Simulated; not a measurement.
# Ni2Na2F6, HSE06: a self-consistent calculation at fixed positions

Program: an electronic-structure code (development build), plane waves with its own PAW datasets. The cell is strained, with displaced atoms. It was generated, and needn't be a real material.

## Input

Lengths are in Å, energies in eV and positions fractional. Keys for the starting density, mixing and convergence are left out.

```yaml
crystal:
  lattice:
    - [3.066688, 0.128862, -0.079575]
    - [1.319522, -4.920353, 0.052678]
    - [0.194217, 0.136008, -7.309755]
  atoms:
    - { symbol: Ni, position: [0.988742, 0.003907, 0.990504] }
    - { symbol: Ni, position: [0.008313, 0.996696, 0.491085] }
    - { symbol: Na, position: [0.249575, 0.50236, 0.75306] }
    - { symbol: Na, position: [0.73186, 0.507271, 0.248658] }
    - { symbol: F, position: [0.929214, 0.134903, 0.747706] }
    - { symbol: F, position: [0.066078, 0.858966, 0.247575] }
    - { symbol: F, position: [0.644368, 0.737216, 0.940012] }
    - { symbol: F, position: [0.37911, 0.251039, 0.43654] }
    - { symbol: F, position: [0.375412, 0.260878, 0.056875] }
    - { symbol: F, position: [0.625321, 0.74447, 0.554633] }
kpoints:
  mp_grid: { grid: [4, 2, 2], shift: [0, 0, 0] }
magnetization:
  spin_polarized: false
scf:
  occupations: { method: gaussian, width: 0.1353 }
hamiltonian:
  pseudopotentials: { kind: paw }
  xc: hse06
basis:
  ecutwfc: 420
```

## Result

The hybrid ran on the mesh above. Its free energy and density were then corrected to a 6×4×3 mesh, by adding the change that a PBE run showed between the two meshes.

- Free energy: -19501.5291 eV per cell, -1950.1529 eV per atom (its zero depends on the PAW datasets)
- Valence electrons: 96
- k-points at the start of the run: 12
- Spin: not polarised

Electrons near each atom are the smooth valence density's integral over a sphere (radii in Å: Ni 1.38, Na 1.40, F 0.96). The spheres may overlap, only waves up to 11 Å⁻¹ are summed, and the values aren't ionic charges.

| Atom | Electrons |
|---|---|
| Ni 1 | 17.67 |
| Ni 2 | 17.84 |
| Na 3 | 8.33 |
| Na 4 | 8.36 |
| F 5 | 6.77 |
| F 6 | 6.77 |
| F 7 | 6.76 |
| F 8 | 6.76 |
| F 9 | 6.75 |
| F 10 | 6.76 |

Long-wave Fourier components of the smooth valence density, as the integral over the cell of the density times exp(-iG·r), in electrons:

| h k l | d, Å | Re | Im |
|---|---|---|---|
| 0 0 1 | 7.299 | 0.23 | -0.18 |
| 0 1 0 | 4.969 | 23.2 | 0.56 |
| 0 1 -1 | 4.174 | -1.59 | -0.86 |
| 0 1 1 | 4.044 | -0.10 | -0.56 |
| 0 0 2 | 3.650 | 20.4 | 3.83 |
| 1 0 0 | 2.991 | 20.7 | 0.91 |
| 0 1 -2 | 2.990 | 32.0 | -3.13 |
| 0 1 2 | 2.895 | 31.7 | 2.43 |
| 1 1 0 | 2.854 | 21.7 | 0.96 |
| 1 0 1 | 2.827 | 3.41 | 2.77 |
| 1 0 -1 | 2.712 | -2.46 | 0.57 |
| 1 1 1 | 2.692 | -3.09 | 1.42 |
| 1 1 -1 | 2.626 | 2.84 | 1.79 |
| 0 2 0 | 2.485 | 15.5 | -1.29 |

This state isn't known to be the ground state. Spin polarisation was switched off, and a magnetic state may lie much lower.
